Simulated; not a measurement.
# CAsO4, PBE: a self-consistent calculation at fixed positions

Program: an electronic-structure code (development build), plane waves with its own PAW datasets. The cell is a known structure type with other elements put in, then strained and with its atoms displaced. It was generated, and needn't be a real material.

## Input

Lengths are in Å, energies in eV and positions fractional. Keys for the starting density, mixing and convergence are left out.

```yaml
crystal:
  lattice:
    - [-2.328132, 2.495245, 3.367122]
    - [2.358055, -2.417778, 3.332037]
    - [2.335864, 2.425511, -3.309956]
  atoms:
    - { symbol: C, position: [0.011028, 0.996256, 0.005024] }
    - { symbol: As, position: [0.259625, 0.75337, 0.512218] }
    - { symbol: O, position: [0.377257, 0.330176, 0.481337] }
    - { symbol: O, position: [0.64691, 0.13861, 0.029149] }
    - { symbol: O, position: [0.846477, 0.895662, 0.504057] }
    - { symbol: O, position: [0.111153, 0.597555, 0.958333] }
kpoints:
  mp_grid: { grid: [5, 5, 5], shift: [0.0, 0.5, 0.0] }
magnetization:
  spin_polarized: false
scf:
  occupations: { method: methfessel_paxton, width: 0.1296 }
  lower_state_search: "off"
hamiltonian:
  pseudopotentials: { kind: paw }
  xc: pbe
basis:
  ecutwfc: 420
```

## Result

- Free energy: -7363.4413 eV per cell, -1227.2402 eV per atom (its zero depends on the PAW datasets)
- Energy extrapolated to zero smearing: -7363.4390 eV per cell
- Valence electrons: 43
- k-points at the start of the run: 63
- Spin: not polarised

Electrons near each atom are the smooth valence density's integral over a sphere (radii in Å: C 1.06, As 1.40, O 0.95). The spheres may overlap, only waves up to 11 Å⁻¹ are summed, and the values aren't ionic charges.

| Atom | Electrons |
|---|---|
| C 1 | 3.08 |
| As 2 | 13.95 |
| O 3 | 5.39 |
| O 4 | 5.39 |
| O 5 | 5.35 |
| O 6 | 5.37 |

Long-wave Fourier components of the smooth valence density, as its integral over the cell times exp(-iG·r), in electrons:

| h k l | d, Å | Re | Im |
|---|---|---|---|
| 1 0 0 | 4.010 | 1.96 | -10.1 |
| 0 1 -1 | 3.922 | 2.82 | -9.49 |
| 0 1 0 | 3.860 | 3.40 | 8.94 |
| 1 0 -1 | 3.827 | 2.67 | 9.15 |
| 0 0 1 | 3.401 | -8.48 | 0.67 |
| 1 -1 0 | 3.391 | -8.74 | 0.89 |
| 1 1 -1 | 3.349 | -6.98 | 0.08 |
| 1 -1 1 | 2.460 | -4.57 | -1.33 |
| 1 1 0 | 2.414 | 8.69 | 13.5 |
| 2 0 -1 | 2.394 | 10.1 | -14.6 |
| 0 2 -1 | 2.372 | 10.9 | -13.4 |
| 1 1 -2 | 2.360 | 9.69 | 14.6 |
| 1 -1 -1 | 2.347 | -3.83 | 1.24 |
| 1 0 1 | 2.090 | 3.53 | 8.80 |

This state isn't known to be the ground state.
